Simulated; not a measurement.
# Ge4Ca2Be4, PBE: a self-consistent calculation at fixed positions

Program: an electronic-structure code (development build), plane waves with its own PAW datasets. The cell is strained, with displaced atoms. It was generated, and needn't be a real material.

## Input

Lengths are in Å, energies in eV and positions fractional. Keys for the starting density, mixing and convergence are left out.

```yaml
crystal:
  lattice:
    - [4.068948, 0.053398, -0.036514]
    - [0.053398, 4.018465, 0.001661]
    - [-0.090104, 0.0041, 9.95183]
  atoms:
    - { symbol: Ge, position: [0.258914, 0.211039, 0.357823] }
    - { symbol: Ge, position: [0.745251, 0.767808, 0.617817] }
    - { symbol: Ca, position: [0.22061, 0.248718, 0.734776] }
    - { symbol: Ca, position: [0.771787, 0.766782, 0.231666] }
    - { symbol: Be, position: [0.245216, 0.274473, 0.130524] }
    - { symbol: Be, position: [0.735042, 0.736795, 0.897134] }
    - { symbol: Ge, position: [0.777106, 0.261712, 0.005317] }
    - { symbol: Ge, position: [0.227692, 0.743952, 0.003674] }
    - { symbol: Be, position: [0.738416, 0.296783, 0.503346] }
    - { symbol: Be, position: [0.271301, 0.757295, 0.515668] }
kpoints:
  mp_grid: { grid: [5, 5, 2], shift: [0.5, 0.0, 0.0] }
magnetization:
  spin_polarized: false
scf:
  occupations: { method: fermi_dirac }
  lower_state_search: "off"
hamiltonian:
  pseudopotentials: { kind: paw }
  xc: pbe
basis:
  ecutwfc: 420
```

## Result

- Free energy: -21186.1311 eV per cell, -2118.6131 eV per atom (its zero depends on the PAW datasets)
- Energy extrapolated to zero smearing: -21186.0998 eV per cell
- Valence electrons: 84
- k-points at the start of the run: 26
- Spin: not polarised

Electrons near each atom are the smooth valence density's integral over a sphere (radii in Å: Ge 1.40, Ca 1.40, Be 1.31). The spheres may overlap, only waves up to 11 Å⁻¹ are summed, and the values aren't ionic charges.

| Atom | Electrons |
|---|---|
| Ge 1 | 13.02 |
| Ge 2 | 13.23 |
| Ca 3 | 8.48 |
| Ca 4 | 8.54 |
| Be 5 | 2.14 |
| Be 6 | 2.07 |
| Ge 7 | 13.18 |
| Ge 8 | 13.17 |
| Be 9 | 1.86 |
| Be 10 | 1.90 |

Long-wave Fourier components of the smooth valence density, as its integral over the cell times exp(-iG·r), in electrons:

| h k l | d, Å | Re | Im |
|---|---|---|---|
| 0 0 1 | 9.951 | 7.75 | -2.19 |
| 0 0 2 | 4.975 | 10.0 | -5.20 |
| 1 0 0 | 4.067 | 4.47 | 0.07 |
| 0 1 0 | 4.017 | 3.01 | 0.34 |
| 1 0 -1 | 3.789 | 8.07 | -0.17 |
| 1 0 1 | 3.741 | 0.17 | 0.59 |
| 0 1 1 | 3.727 | -7.52 | -1.65 |
| 0 1 -1 | 3.724 | 0.26 | 1.91 |
| 0 0 3 | 3.317 | 33.2 | 2.27 |
| 1 0 -2 | 3.177 | -17.6 | 4.14 |
| 0 1 2 | 3.127 | 15.7 | 4.53 |
| 0 1 -2 | 3.124 | -20.4 | 2.10 |
| 1 0 2 | 3.122 | 19.8 | 2.32 |
| 1 1 0 | 2.897 | -10.8 | -1.63 |

This state isn't known to be the ground state.
